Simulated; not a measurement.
# Cu2F4, LDA +U: a self-consistent calculation at fixed positions

Program: an electronic-structure code (development build), plane waves with its own PAW datasets. The cell is a known structure type with other elements put in, at an estimated volume. It was generated, and needn't be a real material.

## Input

Lengths are in Å, energies in eV and positions fractional. Keys for the starting density, mixing and convergence are left out.

```yaml
crystal:
  lattice:
    - [4.85650614, 0.0, 0.0]
    - [0.0, 4.85650614, 0.0]
    - [0.0, 0.0, 3.19243245]
  atoms:
    - { symbol: Cu, position: [0.0, 0.0, 0.0], spin: 1.0 }
    - { symbol: Cu, position: [0.5, 0.5, 0.5], spin: 1.0 }
    - { symbol: F, position: [0.304, 0.304, 0.0] }
    - { symbol: F, position: [0.696, 0.696, 0.0] }
    - { symbol: F, position: [0.804, 0.196, 0.5] }
    - { symbol: F, position: [0.196, 0.804, 0.5] }
kpoints:
  mp_grid: { grid: [4, 4, 6], shift: [0.0, 0.0, 0.0] }
magnetization:
  spin_polarized: true
scf:
  occupations: { method: fermi_dirac, width: 0.0169 }
hamiltonian:
  pseudopotentials: { kind: paw }
  xc: lda
  hubbard:
    projectors: all-electron-ortho-atomic
    sites: [{ species: Cu, l: d, u_eff: 2.26 }]
basis:
  ecutwfc: 420
```

## Result

- Free energy: -16282.3318 eV per cell, -2713.7220 eV per atom (its zero depends on the PAW datasets)
- Energy extrapolated to zero smearing: -16282.3306 eV per cell
- Valence electrons: 66
- k-points at the start of the run: 24
- Spin: collinear
- Total spin moment of the cell: about 2.0 μB

Electrons near each atom are the smooth valence density's integral over a sphere (radii in Å: Cu 1.40, F 0.96). The spheres may overlap, only waves up to 11 Å⁻¹ are summed, and the values aren't ionic charges. The spin moments are the program's own, from other spheres that don't overlap.

| Atom | Electrons | Spin moment, μB |
|---|---|---|
| Cu 1 | 18.39 | 0.69 |
| Cu 2 | 18.39 | 0.69 |
| F 3 | 6.64 | 0.15 |
| F 4 | 6.64 | 0.15 |
| F 5 | 6.64 | 0.15 |
| F 6 | 6.64 | 0.15 |

Long-wave Fourier components of the smooth valence density, as its integral over the cell times exp(-iG·r), in electrons:

| h k l | d, Å | Re | Im |
|---|---|---|---|
| 1 1 0 | 3.434 | 32.8 | 0.00 |
| 1 -1 0 | 3.434 | 32.8 | 0.00 |
| 0 1 1 | 2.668 | 20.5 | 0.00 |
| 0 1 -1 | 2.668 | 20.5 | 0.00 |
| 1 0 1 | 2.668 | 20.5 | 0.00 |
| 1 0 -1 | 2.668 | 20.5 | 0.00 |
| 0 2 0 | 2.428 | 11.3 | 0.00 |
| 2 0 0 | 2.428 | 11.3 | 0.00 |
| 1 1 1 | 2.338 | -16.3 | 0.00 |
| 1 1 -1 | 2.338 | -16.3 | 0.00 |
| 1 -1 1 | 2.338 | 16.3 | 0.00 |
| 1 -1 -1 | 2.338 | 16.3 | 0.00 |
| 1 2 0 | 2.172 | 10.1 | 0.00 |
| 1 -2 0 | 2.172 | -10.1 | 0.00 |

This state isn't known to be the ground state.
